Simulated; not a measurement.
# Rb2Au2Se2, revPBE: a self-consistent calculation at fixed positions

Program: an electronic-structure code (development build), plane waves with its own PAW datasets. The cell is a known structure type with other elements put in, at an estimated volume. It was generated, and needn't be a real material.

## Input

Lengths are in Å, energies in eV and positions fractional. Keys for the starting density, mixing and convergence are left out.

```yaml
crystal:
  lattice:
    - [3.425862, 4.189573, 0.0]
    - [3.425862, -4.189573, 0.0]
    - [0.0, 0.0, -6.807347]
  atoms:
    - { symbol: Rb, position: [0.3753, 0.6247, 0.75] }
    - { symbol: Rb, position: [0.6247, 0.3753, 0.25] }
    - { symbol: Au, position: [0.0, 0.0, 0.0] }
    - { symbol: Au, position: [0.0, 0.0, 0.5] }
    - { symbol: Se, position: [0.8, 0.2, 0.75] }
    - { symbol: Se, position: [0.2, 0.8, 0.25] }
kpoints:
  mp_grid: { grid: [4, 4, 3], shift: [0.5, 0.5, 0.5] }
magnetization:
  spin_polarized: false
scf:
  occupations: { method: gaussian, width: 0.0205 }
  lower_state_search: "off"
hamiltonian:
  pseudopotentials: { kind: paw }
  xc: revpbe
basis:
  ecutwfc: 420
```

## Result

- Free energy: -43814.4517 eV per cell, -7302.4086 eV per atom (its zero depends on the PAW datasets)
- Energy extrapolated to zero smearing: -43814.4517 eV per cell
- Valence electrons: 88
- k-points at the start of the run: 12
- Spin: not polarised

Electrons near each atom are the smooth valence density's integral over a sphere (radii in Å: Rb 1.40, Au 1.40, Se 1.40). The spheres may overlap, only waves up to 11 Å⁻¹ are summed, and the values aren't ionic charges.

| Atom | Electrons |
|---|---|
| Rb 1 | 7.46 |
| Rb 2 | 7.46 |
| Au 3 | 17.94 |
| Au 4 | 17.94 |
| Se 5 | 15.25 |
| Se 6 | 15.25 |

Long-wave Fourier components of the smooth valence density, as its integral over the cell times exp(-iG·r), in electrons:

| h k l | d, Å | Re | Im |
|---|---|---|---|
| 0 1 0 | 5.304 | 31.5 | 0.00 |
| 1 0 0 | 5.304 | 31.5 | 0.00 |
| 1 -1 0 | 4.190 | 8.22 | 0.00 |
| 0 1 1 | 4.184 | 16.5 | 0.00 |
| 0 1 -1 | 4.184 | -16.5 | 0.00 |
| 1 0 1 | 4.184 | -16.5 | 0.00 |
| 1 0 -1 | 4.184 | 16.5 | 0.00 |
| 1 -1 1 | 3.568 | -24.2 | 0.00 |
| 1 -1 -1 | 3.568 | 24.2 | 0.00 |
| 1 1 0 | 3.426 | 58.9 | 0.00 |
| 0 0 2 | 3.404 | -7.44 | 0.00 |
| 0 1 2 | 2.865 | 21.6 | 0.00 |
| 0 1 -2 | 2.865 | 21.6 | 0.00 |
| 1 0 2 | 2.865 | 21.6 | 0.00 |

This state isn't known to be the ground state.
